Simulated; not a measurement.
# Ca2H2Cl2, PBE: a self-consistent calculation at fixed positions

Program: an electronic-structure code (development build), plane waves with its own PAW datasets. The cell is a slab in vacuum. It was generated, and needn't be a real material.

## Input

Lengths are in Å, energies in eV and positions fractional. Keys for the starting density, mixing and convergence are left out.

```yaml
crystal:
  lattice:
    - [6.960309, 0.0, 0.0]
    - [-0.148814, 3.955885, 0.0]
    - [0.0, 0.0, 16.635606]
  atoms:
    - { symbol: Ca, position: [0.195635, 0.008151, 0.162963] }
    - { symbol: Ca, position: [0.861499, 0.52717, 0.051889] }
    - { symbol: H, position: [0.017729, 0.960281, 0.049739] }
    - { symbol: H, position: [0.010604, 0.533205, 0.160639] }
    - { symbol: Cl, position: [0.752358, 0.072413, 0.166554] }
    - { symbol: Cl, position: [0.315121, 0.504388, 0.048365] }
kpoints:
  mp_grid: { grid: [3, 5, 1], shift: [0.0, 0.0, 0.0] }
magnetization:
  spin_polarized: false
scf:
  occupations: { method: fermi_dirac }
  lower_state_search: "off"
hamiltonian:
  pseudopotentials: { kind: paw }
  xc: pbe
basis:
  ecutwfc: 420
```

## Result

- Free energy: -5830.4332 eV per cell, -971.7389 eV per atom (its zero depends on the PAW datasets)
- Energy extrapolated to zero smearing: -5830.4332 eV per cell
- Valence electrons: 36
- k-points at the start of the run: 8
- Spin: not polarised

Electrons near each atom are the smooth valence density's integral over a sphere (radii in Å: Ca 1.40, H 0.66, Cl 1.28). The spheres may overlap, only waves up to 11 Å⁻¹ are summed, and the values aren't ionic charges.

| Atom | Electrons |
|---|---|
| Ca 1 | 8.36 |
| Ca 2 | 8.46 |
| H 3 | 0.67 |
| H 4 | 0.66 |
| Cl 5 | 6.21 |
| Cl 6 | 6.20 |

Long-wave Fourier components of the smooth valence density, as the integral over the cell of the density times exp(-iG·r), in electrons:

| h k l | d, Å | Re | Im |
|---|---|---|---|
| 0 0 1 | 16.636 | 25.8 | -20.6 |
| 0 0 2 | 8.318 | 5.55 | -24.4 |
| 1 0 0 | 6.955 | 8.06 | -1.16 |
| 1 0 1 | 6.417 | 4.98 | -5.47 |
| 1 0 -1 | 6.417 | 6.62 | 4.01 |
| 0 0 3 | 5.545 | -6.28 | -13.0 |
| 1 0 2 | 5.336 | 0.23 | -5.31 |
| 1 0 -2 | 5.336 | 2.23 | 6.24 |
| 1 0 3 | 4.336 | -1.42 | -1.71 |
| 1 0 -3 | 4.336 | -1.73 | 4.92 |
| 0 0 4 | 4.159 | -3.47 | -1.68 |
| 0 1 0 | 3.956 | -0.41 | -0.73 |
| 0 1 1 | 3.849 | -6.07 | -4.88 |
| 0 1 -1 | 3.849 | -3.23 | 5.50 |

This state isn't known to be the ground state.
